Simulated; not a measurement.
# Na4Si2As4, r2SCAN: a self-consistent calculation at fixed positions

Program: an electronic-structure code (development build), plane waves with its own PAW datasets. The cell is a known structure type with other elements put in, at an estimated volume. It was generated, and needn't be a real material.

## Input

Lengths are in Å, energies in eV and positions fractional. Keys for the starting density, mixing and convergence are left out.

```yaml
crystal:
  lattice:
    - [0.0, 0.0, 5.690623]
    - [6.393087, -3.355429, 2.845311]
    - [6.393087, 3.355429, -2.845311]
  atoms:
    - { symbol: Na, position: [0.3356, 0.0173, 0.6885] }
    - { symbol: Na, position: [0.6644, 0.9827, 0.3115] }
    - { symbol: Na, position: [0.1644, 0.6885, 0.0173] }
    - { symbol: Na, position: [0.8356, 0.3115, 0.9827] }
    - { symbol: Si, position: [0.25, 0.5, 0.5] }
    - { symbol: Si, position: [0.75, 0.5, 0.5] }
    - { symbol: As, position: [0.3458, 0.7452, 0.4368] }
    - { symbol: As, position: [0.6542, 0.2548, 0.5632] }
    - { symbol: As, position: [0.1542, 0.4368, 0.7452] }
    - { symbol: As, position: [0.8458, 0.5632, 0.2548] }
kpoints:
  mp_grid: { grid: [4, 3, 3], shift: [0.0, 0.5, 0.5] }
magnetization:
  spin_polarized: false
scf:
  occupations: { method: fermi_dirac, width: 0.1264 }
  lower_state_search: "off"
hamiltonian:
  pseudopotentials: { kind: paw }
  xc: r2scan
basis:
  ecutwfc: 500
```

## Result

- Free energy: -26691.2870 eV per cell, -2669.1287 eV per atom (its zero depends on the PAW datasets)
- Energy extrapolated to zero smearing: -26691.2820 eV per cell
- Valence electrons: 104
- k-points at the start of the run: 14
- Spin: not polarised

Electrons near each atom are the smooth valence density's integral over a sphere (radii in Å: Na 1.40, Si 1.40, As 1.40). The spheres may overlap, only waves up to 11 Å⁻¹ are summed, and the values aren't ionic charges.

| Atom | Electrons |
|---|---|
| Na 1 | 8.16 |
| Na 2 | 8.16 |
| Na 3 | 8.16 |
| Na 4 | 8.16 |
| Si 5 | 4.69 |
| Si 6 | 4.69 |
| As 7 | 14.66 |
| As 8 | 14.66 |
| As 9 | 14.66 |
| As 10 | 14.66 |

Long-wave Fourier components of the smooth valence density, as its integral over the cell times exp(-iG·r), in electrons:

| h k l | d, Å | Re | Im |
|---|---|---|---|
| 0 1 1 | 6.393 | 19.8 | 0.00 |
| 0 0 1 | 5.942 | -21.5 | 0.00 |
| 0 1 0 | 5.942 | -21.5 | 0.00 |
| 0 1 2 | 3.598 | -12.8 | 0.00 |
| 0 2 1 | 3.598 | -12.8 | 0.00 |
| 1 0 -2 | 3.591 | -10.7 | 0.00 |
| 1 1 1 | 3.591 | -10.7 | 0.00 |
| 1 -1 -1 | 3.591 | 10.7 | 0.00 |
| 1 2 0 | 3.591 | 10.7 | 0.00 |
| 0 1 -1 | 3.355 | -26.0 | 0.00 |
| 0 2 2 | 3.196 | -48.1 | 0.00 |
| 0 0 2 | 2.971 | -0.55 | 0.00 |
| 0 2 0 | 2.971 | -0.55 | 0.00 |
| 2 1 -1 | 2.845 | 63.7 | 0.00 |

This state isn't known to be the ground state.
